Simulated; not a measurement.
# IrCl2, PBEsol: a self-consistent calculation at fixed positions

Program: an electronic-structure code (development build), plane waves with its own PAW datasets. The cell is a known structure type with other elements put in, at an estimated volume. It was generated, and needn't be a real material.

## Input

Lengths are in Å, energies in eV and positions fractional. Keys for the starting density, mixing and convergence are left out.

```yaml
crystal:
  lattice:
    - [3.541, 0.0, 0.0]
    - [-1.7705, 3.066599, 0.0]
    - [0.0, -2.044396, 5.773327]
  atoms:
    - { symbol: Ir, position: [0.0, 0.0, 0.0] }
    - { symbol: Cl, position: [0.25, 0.5, 0.75] }
    - { symbol: Cl, position: [0.75, 0.5, 0.25] }
kpoints:
  mp_grid: { grid: [6, 6, 3], shift: [0.0, 0.5, 0.0] }
magnetization:
  spin_polarized: false
scf:
  occupations: { method: fermi_dirac }
  lower_state_search: "off"
hamiltonian:
  pseudopotentials: { kind: paw }
  xc: pbesol
basis:
  ecutwfc: 420
```

## Result

- Free energy: -13920.0010 eV per cell, -4640.0003 eV per atom (its zero depends on the PAW datasets)
- Energy extrapolated to zero smearing: -13919.9359 eV per cell
- Valence electrons: 31
- k-points at the start of the run: 33
- Spin: not polarised

Electrons near each atom are the smooth valence density's integral over a sphere (radii in Å: Ir 1.40, Cl 1.28). The spheres may overlap, only waves up to 11 Å⁻¹ are summed, and the values aren't ionic charges.

| Atom | Electrons |
|---|---|
| Ir 1 | 15.79 |
| Cl 2 | 6.20 |
| Cl 3 | 6.20 |

Long-wave Fourier components of the smooth valence density, as its integral over the cell times exp(-iG·r), in electrons:

| h k l | d, Å | Re | Im |
|---|---|---|---|
| 0 0 1 | 5.773 | 14.5 | 0.00 |
| 1 0 0 | 3.020 | 9.99 | 0.00 |
| 1 -1 0 | 3.020 | 9.99 | 0.00 |
| 0 1 -1 | 3.020 | 9.99 | 0.00 |
| 0 1 0 | 2.891 | 3.09 | 0.00 |
| 1 0 -1 | 2.891 | 3.10 | 0.00 |
| 1 -1 1 | 2.891 | 3.10 | 0.00 |
| 0 0 2 | 2.887 | 3.14 | 0.00 |
| 0 1 -2 | 2.503 | 13.1 | 0.00 |
| 1 0 1 | 2.503 | 13.1 | 0.00 |
| 1 -1 -1 | 2.503 | 13.1 | 0.00 |
| 0 1 1 | 2.296 | 7.20 | 0.00 |
| 1 0 -2 | 2.296 | 7.20 | 0.00 |
| 1 -1 2 | 2.296 | 7.20 | 0.00 |

This state isn't known to be the ground state.
